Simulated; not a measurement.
# Sr2Ni2N4, r2SCAN: a self-consistent calculation at fixed positions

Program: an electronic-structure code (development build), plane waves with its own PAW datasets. The cell is a known structure type with other elements put in, then strained and with its atoms displaced. It was generated, and needn't be a real material.

## Input

Lengths are in Å, energies in eV and positions fractional. Keys for the starting density, mixing and convergence are left out.

```yaml
crystal:
  lattice:
    - [3.646443, 0.071179, -0.01731]
    - [1.66061, -8.304125, 0.0866]
    - [0.018925, 0.045584, -3.871872]
  atoms:
    - { symbol: Sr, position: [0.346172, 0.35974, 0.719196] }
    - { symbol: Sr, position: [0.678796, 0.666236, 0.30043] }
    - { symbol: Ni, position: [0.055763, 0.882339, 0.755036] }
    - { symbol: Ni, position: [0.921629, 0.11463, 0.320064] }
    - { symbol: "N", position: [0.952898, 0.116158, 0.756728] }
    - { symbol: "N", position: [0.057495, 0.867552, 0.202472] }
    - { symbol: "N", position: [0.194168, 0.644203, 0.759372] }
    - { symbol: "N", position: [0.855835, 0.356716, 0.221478] }
kpoints:
  mp_grid: { grid: [5, 2, 5], shift: [0.5, 0.0, 0.5] }
magnetization:
  spin_polarized: false
scf:
  occupations: { method: fermi_dirac }
  lower_state_search: "off"
hamiltonian:
  pseudopotentials: { kind: paw }
  xc: r2scan
total_charge: -2
basis:
  ecutwfc: 500
```

## Result

- Free energy: -20320.2691 eV per cell, -2540.0336 eV per atom (its zero depends on the PAW datasets)
- Energy extrapolated to zero smearing: -20320.1631 eV per cell
- Valence electrons: 78
- k-points at the start of the run: 26
- Spin: not polarised

Electrons near each atom are the smooth valence density's integral over a sphere (radii in Å: Sr 1.40, Ni 1.38, N 1.02). The spheres may overlap, only waves up to 11 Å⁻¹ are summed, and the values aren't ionic charges.

| Atom | Electrons |
|---|---|
| Sr 1 | 8.33 |
| Sr 2 | 8.35 |
| Ni 3 | 18.54 |
| Ni 4 | 18.38 |
| N 5 | 4.97 |
| N 6 | 4.94 |
| N 7 | 4.84 |
| N 8 | 4.77 |

Long-wave Fourier components of the smooth valence density, as its integral over the cell times exp(-iG·r), in electrons:

| h k l | d, Å | Re | Im |
|---|---|---|---|
| 0 1 0 | 8.333 | 16.4 | 1.45 |
| 0 2 0 | 4.167 | -2.94 | 0.80 |
| 0 0 1 | 3.871 | -6.63 | 1.81 |
| 1 0 0 | 3.589 | 32.0 | 1.45 |
| 0 1 -1 | 3.542 | 7.99 | 3.70 |
| 1 1 0 | 3.532 | 32.7 | 2.66 |
| 0 1 1 | 3.480 | -12.9 | 4.50 |
| 1 -1 0 | 3.103 | 16.9 | 1.55 |
| 1 2 0 | 2.994 | 18.1 | 0.29 |
| 0 2 -1 | 2.869 | 19.9 | 6.14 |
| 0 2 1 | 2.804 | -19.8 | 9.12 |
| 0 3 0 | 2.778 | -5.53 | -3.11 |
| 1 0 1 | 2.650 | 17.7 | -2.62 |
| 1 0 -1 | 2.614 | -21.6 | -3.79 |

This state isn't known to be the ground state.
